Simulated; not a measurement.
# F6K2Zr, r2SCAN: a self-consistent calculation at fixed positions

Program: an electronic-structure code (development build), plane waves with its own PAW datasets. The cell is a known structure type with other elements put in, then strained and with its atoms displaced. It was generated, and needn't be a real material.

## Input

Lengths are in Å, energies in eV and positions fractional. Keys for the starting density, mixing and convergence are left out.

```yaml
crystal:
  lattice:
    - [5.949392, 0.027668, -0.059479]
    - [-2.950735, 5.075166, 0.050301]
    - [-0.046541, 0.018577, 4.563926]
  atoms:
    - { symbol: F, position: [0.194918, 0.848414, 0.276125] }
    - { symbol: F, position: [0.193861, 0.316993, 0.245184] }
    - { symbol: F, position: [0.684939, 0.813797, 0.263777] }
    - { symbol: F, position: [0.812707, 0.166837, 0.846139] }
    - { symbol: F, position: [0.309831, 0.13371, 0.767794] }
    - { symbol: F, position: [0.844943, 0.655054, 0.827198] }
    - { symbol: K, position: [0.320558, 0.653776, 0.705512] }
    - { symbol: K, position: [0.650449, 0.365442, 0.297464] }
    - { symbol: Zr, position: [0.953036, 0.983906, 0.996538] }
kpoints:
  mp_grid: { grid: [4, 4, 4], shift: [0.0, 0.5, 0.5] }
magnetization:
  spin_polarized: false
scf:
  occupations: { method: fermi_dirac, width: 0.0332 }
  lower_state_search: "off"
hamiltonian:
  pseudopotentials: { kind: paw }
  xc: r2scan
basis:
  ecutwfc: 500
```

## Result

- Free energy: -12152.2579 eV per cell, -1350.2509 eV per atom (its zero depends on the PAW datasets)
- Energy extrapolated to zero smearing: -12152.2579 eV per cell
- Valence electrons: 72
- k-points at the start of the run: 32
- Spin: not polarised

Electrons near each atom are the smooth valence density's integral over a sphere (radii in Å: F 0.96, K 1.40, Zr 1.40). The spheres may overlap, only waves up to 11 Å⁻¹ are summed, and the values aren't ionic charges.

| Atom | Electrons |
|---|---|
| F 1 | 6.72 |
| F 2 | 6.75 |
| F 3 | 6.82 |
| F 4 | 6.86 |
| F 5 | 6.73 |
| F 6 | 6.82 |
| K 7 | 7.83 |
| K 8 | 7.85 |
| Zr 9 | 11.09 |

Long-wave Fourier components of the smooth valence density, as its integral over the cell times exp(-iG·r), in electrons:

| h k l | d, Å | Re | Im |
|---|---|---|---|
| 1 0 0 | 5.157 | 6.89 | 0.62 |
| 1 -1 0 | 5.114 | 10.3 | -2.13 |
| 0 1 0 | 5.089 | 7.67 | 1.65 |
| 0 0 1 | 4.563 | 10.3 | -1.77 |
| 1 -1 -1 | 3.442 | 7.44 | 6.33 |
| 1 0 -1 | 3.440 | 10.2 | 5.18 |
| 0 1 1 | 3.411 | 8.85 | -1.10 |
| 1 0 1 | 3.395 | 10.6 | 8.81 |
| 0 1 -1 | 3.383 | 7.63 | -2.68 |
| 1 -1 1 | 3.369 | 7.06 | -3.01 |
| 2 -1 0 | 2.974 | 3.75 | 2.97 |
| 1 1 0 | 2.959 | 4.28 | 0.17 |
| 1 -2 0 | 2.935 | 3.96 | 1.59 |
| 2 0 0 | 2.578 | -20.4 | 3.52 |

This state isn't known to be the ground state.
